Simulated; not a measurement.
# CeB2Co3, PBE: a self-consistent calculation at fixed positions

Program: an electronic-structure code (development build), plane waves with its own PAW datasets. The cell is a known structure type with other elements put in, then strained and with its atoms displaced. It was generated, and needn't be a real material.

## Input

Lengths are in Å, energies in eV and positions fractional. Keys for the starting density, mixing and convergence are left out.

```yaml
crystal:
  lattice:
    - [5.130128, -0.003156, -0.00054]
    - [-2.567797, 4.441923, 0.001923]
    - [-0.000332, 0.001176, 3.158572]
  atoms:
    - { symbol: Ce, position: [0.998021, 0.999778, 0.9582] }
    - { symbol: B, position: [0.342659, 0.651155, 0.026626] }
    - { symbol: B, position: [0.650651, 0.329044, 0.979371] }
    - { symbol: Co, position: [0.51245, 0.992031, 0.434789] }
    - { symbol: Co, position: [0.506936, 0.483538, 0.582062] }
    - { symbol: Co, position: [0.045424, 0.503792, 0.497452] }
kpoints:
  mp_grid: { grid: [4, 4, 6], shift: [0.5, 0.5, 0.0] }
magnetization:
  spin_polarized: false
scf:
  occupations: { method: fermi_dirac }
  lower_state_search: "off"
hamiltonian:
  pseudopotentials: { kind: paw }
  xc: pbe
basis:
  ecutwfc: 420
```

## Result

- Free energy: -22267.8849 eV per cell, -3711.3141 eV per atom (its zero depends on the PAW datasets)
- Energy extrapolated to zero smearing: -22267.8141 eV per cell
- Valence electrons: 69
- k-points at the start of the run: 48
- Spin: not polarised

Electrons near each atom are the smooth valence density's integral over a sphere (radii in Å: Ce 1.40, B 1.15, Co 1.39). The spheres may overlap, only waves up to 11 Å⁻¹ are summed, and the values aren't ionic charges.

| Atom | Electrons |
|---|---|
| Ce 1 | 9.51 |
| B 2 | 3.00 |
| B 3 | 3.00 |
| Co 4 | 17.13 |
| Co 5 | 17.37 |
| Co 6 | 17.11 |

Long-wave Fourier components of the smooth valence density, as its integral over the cell times exp(-iG·r), in electrons:

| h k l | d, Å | Re | Im |
|---|---|---|---|
| 1 -1 0 | 4.445 | -8.38 | 3.70 |
| 0 1 0 | 4.440 | -9.34 | -0.57 |
| 1 0 0 | 4.440 | -10.1 | -2.33 |
| 0 0 1 | 3.159 | -28.3 | 2.28 |
| 1 -1 -1 | 2.575 | 12.4 | -14.2 |
| 0 1 1 | 2.575 | 14.2 | -9.10 |
| 1 -1 1 | 2.574 | 16.0 | 8.57 |
| 1 0 1 | 2.574 | 11.3 | 1.60 |
| 1 0 -1 | 2.574 | 11.8 | 2.44 |
| 0 1 -1 | 2.573 | 12.0 | 9.44 |
| 1 -2 0 | 2.565 | -6.10 | 2.07 |
| 2 -1 0 | 2.565 | -4.66 | 5.96 |
| 1 1 0 | 2.563 | -5.77 | 4.78 |
| 2 -2 0 | 2.222 | 30.2 | -10.8 |

This state isn't known to be the ground state.
